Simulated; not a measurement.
# Nd2As2S2, r2SCAN +U: a self-consistent calculation at fixed positions

Program: an electronic-structure code (development build), plane waves with its own PAW datasets. The cell is a known structure type with other elements put in, at an estimated volume. It was generated, and needn't be a real material.

## Input

Lengths are in Å, energies in eV and positions fractional. Keys for the starting density, mixing and convergence are left out.

```yaml
crystal:
  lattice:
    - [3.988995, 0.0, 0.0]
    - [0.0, 3.988995, 0.0]
    - [0.0, 0.0, 8.399625]
  atoms:
    - { symbol: Nd, position: [0.25, 0.25, 0.215], spin: 3.0 }
    - { symbol: Nd, position: [0.75, 0.75, 0.785], spin: -3.0 }
    - { symbol: As, position: [0.25, 0.75, 0.5], spin: 0.0 }
    - { symbol: As, position: [0.75, 0.25, 0.5], spin: 0.0 }
    - { symbol: S, position: [0.75, 0.75, 0.1336], spin: 0.0 }
    - { symbol: S, position: [0.25, 0.25, 0.8664], spin: 0.0 }
kpoints:
  mp_grid: { grid: [5, 5, 2], shift: [0.5, 0.5, 0.0] }
magnetization:
  spin_polarized: true
scf:
  occupations: { method: gaussian, width: 0.0155 }
hamiltonian:
  pseudopotentials: { kind: paw }
  xc: r2scan
  hubbard:
    projectors: all-electron-ortho-atomic
    sites:
      - { species: Nd, l: f, u_eff: 5.12 }
      - { species: S, l: p, u_eff: 0.0 }
    v: [{ species: [Nd, S], l: [f, p], v: 1.03, r_cut: 3.483 }]
basis:
  ecutwfc: 500
```

## Result

- Free energy: -26241.1881 eV per cell, -4373.5313 eV per atom (its zero depends on the PAW datasets)
- Energy extrapolated to zero smearing: -26241.1881 eV per cell
- Valence electrons: 70
- k-points at the start of the run: 26 (the crystal's symmetry wasn't imposed)
- Spin: collinear
- Total spin moment of the cell: about 0.0 μB

Electrons near each atom are the smooth valence density's integral over a sphere (radii in Å: Nd 1.40, As 1.40, S 1.32). The spheres may overlap, only waves up to 11 Å⁻¹ are summed, and the values aren't ionic charges. The spin moments are the program's own, from other spheres that don't overlap.

| Atom | Electrons | Spin moment, μB |
|---|---|---|
| Nd 1 | 11.42 | 3.01 |
| Nd 2 | 11.42 | -3.01 |
| As 3 | 14.01 | 0.00 |
| As 4 | 14.01 | 0.00 |
| S 5 | 5.43 | -0.02 |
| S 6 | 5.43 | 0.02 |

Long-wave Fourier components of the smooth valence density, as the integral over the cell of the density times exp(-iG·r), in electrons:

| h k l | d, Å | Re | Im |
|---|---|---|---|
| 0 0 1 | 8.400 | -15.5 | 0.00 |
| 0 0 2 | 4.200 | 6.63 | 0.00 |
| 0 1 1 | 3.603 | -10.2 | 0.00 |
| 0 1 -1 | 3.603 | 10.2 | 0.00 |
| 1 0 1 | 3.603 | -10.2 | 0.00 |
| 1 0 -1 | 3.603 | 10.2 | 0.00 |
| 0 1 2 | 2.892 | -0.23 | 0.00 |
| 0 1 -2 | 2.892 | 0.23 | 0.00 |
| 1 0 2 | 2.892 | -0.23 | 0.00 |
| 1 0 -2 | 2.892 | 0.23 | 0.00 |
| 1 1 0 | 2.821 | 2.62 | 0.00 |
| 1 -1 0 | 2.821 | -2.62 | 0.00 |
| 0 0 3 | 2.800 | -29.8 | 0.00 |
| 1 1 1 | 2.674 | -23.9 | -0.01 |

This state isn't known to be the ground state. An open f shell has many self-consistent states, and a run often ends in a higher one.
